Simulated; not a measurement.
# Eu8Ir2, PBE: a self-consistent calculation at fixed positions

Program: an electronic-structure code (development build), plane waves with its own PAW datasets. The cell is strained, with displaced atoms. It was generated, and needn't be a real material.

## Input

Lengths are in Å, energies in eV and positions fractional. Keys for the starting density, mixing and convergence are left out.

```yaml
crystal:
  lattice:
    - [-4.560623, 4.778047, 4.316097]
    - [4.59675, -4.808651, 4.388698]
    - [4.528693, 4.776721, -4.349393]
  atoms:
    - { symbol: Eu, position: [0.251011, 0.92314, 0.319877] }
    - { symbol: Eu, position: [0.669258, 0.901226, 0.177684] }
    - { symbol: Eu, position: [0.635408, 0.926749, 0.710735] }
    - { symbol: Eu, position: [0.707496, 0.522137, 0.835605] }
    - { symbol: Eu, position: [0.512757, 0.334426, 0.199474] }
    - { symbol: Eu, position: [0.055844, 0.748728, 0.701185] }
    - { symbol: Eu, position: [0.156815, 0.348012, 0.838757] }
    - { symbol: Eu, position: [0.056821, 0.352523, 0.33745] }
    - { symbol: Ir, position: [0.961357, 0.97781, 0.972598] }
    - { symbol: Ir, position: [0.735638, 0.247612, 0.491369] }
kpoints:
  mp_grid: { grid: [3, 3, 3], shift: [0.0, 0.0, 0.5] }
magnetization:
  spin_polarized: false
scf:
  occupations: { method: fermi_dirac }
  lower_state_search: "off"
hamiltonian:
  pseudopotentials: { kind: paw }
  xc: pbe
basis:
  ecutwfc: 420
```

## Result

- Free energy: -93951.0234 eV per cell, -9395.1023 eV per atom (its zero depends on the PAW datasets)
- Energy extrapolated to zero smearing: -93947.5388 eV per cell
- Valence electrons: 170
- k-points at the start of the run: 14
- Spin: not polarised

Electrons near each atom are the smooth valence density's integral over a sphere (radii in Å: Eu 1.40, Ir 1.40). The spheres may overlap, only waves up to 11 Å⁻¹ are summed, and the values aren't ionic charges.

| Atom | Electrons |
|---|---|
| Eu 1 | 14.66 |
| Eu 2 | 14.81 |
| Eu 3 | 14.80 |
| Eu 4 | 14.75 |
| Eu 5 | 14.69 |
| Eu 6 | 14.77 |
| Eu 7 | 14.67 |
| Eu 8 | 14.75 |
| Ir 9 | 15.96 |
| Ir 10 | 15.87 |

Long-wave Fourier components of the smooth valence density, as its integral over the cell times exp(-iG·r), in electrons:

| h k l | d, Å | Re | Im |
|---|---|---|---|
| 1 -1 0 | 6.622 | -0.88 | 3.62 |
| 0 0 1 | 6.577 | 4.21 | 2.15 |
| 0 1 -1 | 6.457 | 22.8 | 21.4 |
| 1 0 0 | 6.412 | 13.6 | 20.9 |
| 0 1 0 | 6.325 | 13.9 | -10.8 |
| 1 0 -1 | 6.272 | 13.9 | -15.4 |
| 1 -1 1 | 4.777 | 41.4 | 9.68 |
| 1 -1 -1 | 4.562 | 40.8 | -2.15 |
| 1 1 -1 | 4.352 | 2.59 | 14.3 |
| 1 -2 1 | 3.830 | -0.59 | 6.47 |
| 0 1 -2 | 3.801 | -13.9 | 2.53 |
| 2 -1 0 | 3.800 | -4.36 | 6.79 |
| 1 0 1 | 3.794 | -8.26 | 16.8 |
| 1 -2 0 | 3.745 | -14.8 | 12.1 |

This state isn't known to be the ground state.
